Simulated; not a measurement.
# Cu6Sn2, r2SCAN: a self-consistent calculation at fixed positions

Program: an electronic-structure code (development build), plane waves with its own PAW datasets. The cell is strained, with displaced atoms. It was generated, and needn't be a real material.

## Input

Lengths are in Å, energies in eV and positions fractional. Keys for the starting density, mixing and convergence are left out.

```yaml
crystal:
  lattice:
    - [5.682001, 0.000584, -0.002663]
    - [0.000459, 4.472643, -0.001828]
    - [-0.002299, -0.002006, 4.907402]
  atoms:
    - { symbol: Cu, position: [0.012352, 0.447468, 0.681071] }
    - { symbol: Cu, position: [0.537927, 0.970343, 0.346498] }
    - { symbol: Sn, position: [0.023911, 0.93576, 0.364091] }
    - { symbol: Sn, position: [0.501681, 0.465991, 0.722387] }
    - { symbol: Cu, position: [0.236232, 0.940736, 0.831652] }
    - { symbol: Cu, position: [0.724587, 0.958639, 0.827617] }
    - { symbol: Cu, position: [0.737457, 0.487215, 0.163623] }
    - { symbol: Cu, position: [0.267918, 0.518797, 0.222017] }
kpoints:
  mp_grid: { grid: [3, 4, 4], shift: [0.0, 0.0, 0.5] }
magnetization:
  spin_polarized: false
scf:
  occupations: { method: gaussian, width: 0.0201 }
  lower_state_search: "off"
hamiltonian:
  pseudopotentials: { kind: paw }
  xc: r2scan
basis:
  ecutwfc: 500
```

## Result

- Free energy: -51863.2060 eV per cell, -6482.9008 eV per atom (its zero depends on the PAW datasets)
- Energy extrapolated to zero smearing: -51863.2054 eV per cell
- Valence electrons: 142
- k-points at the start of the run: 24
- Spin: not polarised

Electrons near each atom are the smooth valence density's integral over a sphere (radii in Å: Cu 1.40, Sn 1.40). The spheres may overlap, only waves up to 11 Å⁻¹ are summed, and the values aren't ionic charges.

| Atom | Electrons |
|---|---|
| Cu 1 | 18.44 |
| Cu 2 | 18.44 |
| Sn 3 | 12.37 |
| Sn 4 | 12.38 |
| Cu 5 | 18.51 |
| Cu 6 | 18.47 |
| Cu 7 | 18.47 |
| Cu 8 | 18.57 |

Long-wave Fourier components of the smooth valence density, as its integral over the cell times exp(-iG·r), in electrons:

| h k l | d, Å | Re | Im |
|---|---|---|---|
| 1 0 0 | 5.682 | -4.29 | 1.05 |
| 0 0 1 | 4.907 | 2.09 | 2.55 |
| 0 1 0 | 4.473 | -1.53 | 10.6 |
| 1 0 -1 | 3.716 | -4.87 | -7.90 |
| 1 0 1 | 3.712 | -2.93 | 16.5 |
| 1 1 0 | 3.515 | -6.03 | 1.15 |
| 1 -1 0 | 3.514 | -14.6 | 6.25 |
| 0 1 -1 | 3.307 | -6.69 | -10.5 |
| 0 1 1 | 3.304 | 0.75 | 16.0 |
| 1 1 -1 | 2.859 | 4.76 | -1.73 |
| 1 -1 1 | 2.857 | 5.45 | -8.55 |
| 1 -1 -1 | 2.857 | 6.38 | -6.84 |
| 1 1 1 | 2.856 | 14.8 | -9.32 |
| 2 0 0 | 2.841 | -13.5 | -17.3 |

This state isn't known to be the ground state.
